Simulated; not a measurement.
# S2Au3Cs, PBE: a self-consistent calculation at fixed positions

Program: an electronic-structure code (development build), plane waves with its own PAW datasets. The cell matches entry 1510489 of the Crystallography Open Database, at 1.026 times its volume per atom.

## Input

Lengths are in Å, energies in eV and positions fractional. Keys for the starting density, mixing and convergence are left out.

```yaml
crystal:
  lattice:
    - [6.245841, 0.0, 0.0]
    - [-3.12292, 5.409058, 0.0]
    - [0.0, 0.0, 5.124172]
  atoms:
    - { symbol: S, position: [0.6667, 0.3333, 0.293] }
    - { symbol: S, position: [0.3333, 0.6667, 0.707] }
    - { symbol: Au, position: [0.5, 0.0, 0.0] }
    - { symbol: Au, position: [0.0, 0.5, 0.0] }
    - { symbol: Au, position: [0.5, 0.5, 0.0] }
    - { symbol: Cs, position: [0.0, 0.0, 0.5] }
kpoints:
  mp_grid: { grid: [4, 4, 4], shift: [0.0, 0.0, 0.5] }
magnetization:
  spin_polarized: false
scf:
  occupations: { method: fermi_dirac }
  lower_state_search: "off"
hamiltonian:
  pseudopotentials: { kind: paw }
  xc: pbe
basis:
  ecutwfc: 420
```

## Result

- Free energy: -46925.8792 eV per cell, -7820.9799 eV per atom (its zero depends on the PAW datasets)
- Energy extrapolated to zero smearing: -46925.8792 eV per cell
- Valence electrons: 78
- k-points at the start of the run: 20
- Spin: not polarised

Electrons near each atom are the smooth valence density's integral over a sphere (radii in Å: S 1.32, Au 1.40, Cs 1.40). The spheres may overlap, only waves up to 11 Å⁻¹ are summed, and the values aren't ionic charges.

| Atom | Electrons |
|---|---|
| S 1 | 5.50 |
| S 2 | 5.50 |
| Au 3 | 17.91 |
| Au 4 | 17.91 |
| Au 5 | 17.91 |
| Cs 6 | 6.68 |

Long-wave Fourier components of the smooth valence density, as the integral over the cell of the density times exp(-iG·r), in electrons:

| h k l | d, Å | Re | Im |
|---|---|---|---|
| 0 1 0 | 5.409 | -14.8 | 0.00 |
| 1 0 0 | 5.409 | -14.8 | 0.00 |
| 1 -1 0 | 5.409 | -14.8 | 0.00 |
| 0 0 1 | 5.124 | 39.4 | 0.00 |
| 0 1 1 | 3.720 | -22.7 | 0.00 |
| 0 1 -1 | 3.720 | -11.3 | 0.00 |
| 1 0 1 | 3.720 | -11.3 | 0.00 |
| 1 0 -1 | 3.720 | -22.7 | 0.00 |
| 1 -1 1 | 3.720 | -22.7 | 0.00 |
| 1 -1 -1 | 3.720 | -11.3 | 0.00 |
| 1 1 0 | 3.123 | -3.44 | 0.00 |
| 1 -2 0 | 3.123 | -3.44 | 0.00 |
| 2 -1 0 | 3.123 | -3.44 | 0.00 |
| 0 2 0 | 2.704 | 32.1 | 0.00 |

This state isn't known to be the ground state.
